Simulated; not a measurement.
# Cd2PS6, a composed functional: a self-consistent calculation at fixed positions

Program: an electronic-structure code (development build), plane waves with its own PAW datasets. The cell is a crystal's, with a point defect. It was generated, and needn't be a real material.

## Input

Lengths are in Å, energies in eV and positions fractional. Keys for the starting density, mixing and convergence are left out.

```yaml
crystal:
  lattice:
    - [3.340174, 5.492129, -0.052228]
    - [-3.167294, 5.392317, 0.128969]
    - [-3.414055, 1.810412, 6.602864]
  atoms:
    - { symbol: Cd, position: [0.319948, 0.379488, 0.968158] }
    - { symbol: Cd, position: [0.657832, 0.647174, 0.010497] }
    - { symbol: P, position: [0.927169, 0.098677, 0.842706] }
    - { symbol: S, position: [0.769072, 0.137075, 0.242685] }
    - { symbol: S, position: [0.089622, 0.54629, 0.252428] }
    - { symbol: S, position: [0.41332, 0.822568, 0.263127] }
    - { symbol: S, position: [0.217977, 0.855162, 0.750148] }
    - { symbol: S, position: [0.8976, 0.476088, 0.724119] }
    - { symbol: S, position: [0.613485, 0.130162, 0.743743] }
kpoints:
  mp_grid: { grid: [4, 4, 3], shift: [0.5, 0.0, 0.5] }
magnetization:
  spin_polarized: false
scf:
  occupations: { method: fermi_dirac, width: 0.1265 }
  lower_state_search: "off"
hamiltonian:
  pseudopotentials: { kind: paw }
  xc: { exchange: slater, correlation: pbe }
basis:
  ecutwfc: 420
```

## Result

- Free energy: -21950.4548 eV per cell, -2438.9394 eV per atom (its zero depends on the PAW datasets)
- Energy extrapolated to zero smearing: -21950.2601 eV per cell
- Valence electrons: 81
- k-points at the start of the run: 24
- Spin: not polarised

Electrons near each atom are the smooth valence density's integral over a sphere (radii in Å: Cd 1.40, P 1.39, S 1.32). The spheres may overlap, only waves up to 11 Å⁻¹ are summed, and the values aren't ionic charges.

| Atom | Electrons |
|---|---|
| Cd 1 | 18.65 |
| Cd 2 | 18.63 |
| P 3 | 5.00 |
| S 4 | 4.89 |
| S 5 | 4.77 |
| S 6 | 4.79 |
| S 7 | 5.27 |
| S 8 | 5.24 |
| S 9 | 5.29 |

Long-wave Fourier components of the smooth valence density, as its integral over the cell times exp(-iG·r), in electrons:

| h k l | d, Å | Re | Im |
|---|---|---|---|
| 0 0 1 | 6.491 | 36.5 | 5.44 |
| 0 1 1 | 5.374 | -13.2 | 2.17 |
| 1 0 0 | 5.373 | -12.1 | 1.37 |
| 1 1 0 | 5.218 | -5.88 | 0.29 |
| 1 0 -1 | 4.983 | -16.2 | -2.39 |
| 1 1 1 | 4.780 | -10.2 | 1.85 |
| 0 1 0 | 4.678 | -17.6 | 1.43 |
| 0 1 2 | 3.752 | -15.9 | 1.39 |
| 1 0 1 | 3.616 | -11.8 | 1.10 |
| 1 1 -1 | 3.600 | -5.96 | -0.70 |
| 1 0 -2 | 3.273 | -21.9 | -0.27 |
| 1 -1 -1 | 3.248 | 22.3 | 2.98 |
| 0 0 2 | 3.246 | 9.47 | 4.56 |
| 2 1 0 | 3.210 | 23.0 | 1.82 |

This state isn't known to be the ground state.
